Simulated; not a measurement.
# Tl3Y3Mg3, r2SCAN with spin-orbit coupling: a self-consistent calculation at fixed positions

Program: an electronic-structure code (development build), plane waves with its own PAW datasets. The cell matches entry 7222790 of the Crystallography Open Database, at 1.036 times its volume per atom.

## Input

Lengths are in Å, energies in eV and positions fractional. Keys for the starting density, mixing and convergence are left out.

```yaml
crystal:
  lattice:
    - [3.797515, 6.577488, 0.0]
    - [-3.797515, 6.577488, 0.0]
    - [0.0, 0.0, 4.653663]
  atoms:
    - { symbol: Tl, position: [0.3333, 0.3334, 0.5] }
    - { symbol: Tl, position: [0.6667, 0.6666, 0.5] }
    - { symbol: "Y", position: [0.5712, 0.4288, 0.0] }
    - { symbol: "Y", position: [0.4288, 0.0, 0.0] }
    - { symbol: "Y", position: [0.0, 0.5712, 0.0] }
    - { symbol: Tl, position: [0.0, 0.0, 0.0] }
    - { symbol: Mg, position: [0.2442, 0.7558, 0.5] }
    - { symbol: Mg, position: [0.7558, 0.0, 0.5] }
    - { symbol: Mg, position: [0.0, 0.2442, 0.5] }
kpoints:
  mp_grid: { grid: [3, 3, 4], shift: [0.0, 0.0, 0.5] }
magnetization:
  noncollinear: true
  spin_orbit: true
scf:
  occupations: { method: fermi_dirac, width: 0.0748 }
hamiltonian:
  pseudopotentials: { kind: paw_fr }
  xc: r2scan
basis:
  ecutwfc: 500
```

## Result

- Free energy: -51625.7729 eV per cell, -5736.1970 eV per atom (its zero depends on the PAW datasets)
- Energy extrapolated to zero smearing: -51625.7587 eV per cell
- Valence electrons: 102
- k-points at the start of the run: 8
- Spin: spinor wavefunctions, with every site's spin moment under 0.01 μB

Electrons near each atom are the smooth valence density's integral over a sphere (radii in Å: Tl 1.40, Y 1.40, Mg 1.40). The spheres may overlap, only waves up to 11 Å⁻¹ are summed, and the values aren't ionic charges.

| Atom | Electrons |
|---|---|
| Tl 1 | 11.56 |
| Tl 2 | 11.56 |
| Y 3 | 8.73 |
| Y 4 | 8.73 |
| Y 5 | 8.73 |
| Tl 6 | 11.50 |
| Mg 7 | 8.91 |
| Mg 8 | 8.91 |
| Mg 9 | 8.91 |

Long-wave Fourier components of the smooth valence density, as its integral over the cell times exp(-iG·r), in electrons:

| h k l | d, Å | Re | Im |
|---|---|---|---|
| 0 1 0 | 6.577 | 2.38 | 0.00 |
| 1 0 0 | 6.577 | 2.39 | 0.00 |
| 1 1 0 | 6.577 | 2.39 | 0.00 |
| 0 0 1 | 4.654 | -12.1 | 0.00 |
| 0 1 1 | 3.799 | 3.70 | 0.00 |
| 0 1 -1 | 3.799 | 3.70 | 0.00 |
| 1 0 1 | 3.799 | 3.69 | 0.00 |
| 1 0 -1 | 3.799 | 3.69 | 0.00 |
| 1 1 1 | 3.799 | 3.69 | 0.00 |
| 1 1 -1 | 3.799 | 3.69 | 0.00 |
| 1 2 0 | 3.797 | 11.2 | 4.27 |
| 1 -1 0 | 3.797 | 11.2 | 4.27 |
| 2 1 0 | 3.797 | 11.2 | -4.27 |
| 0 2 0 | 3.289 | 5.44 | 0.00 |

This state isn't known to be the ground state.
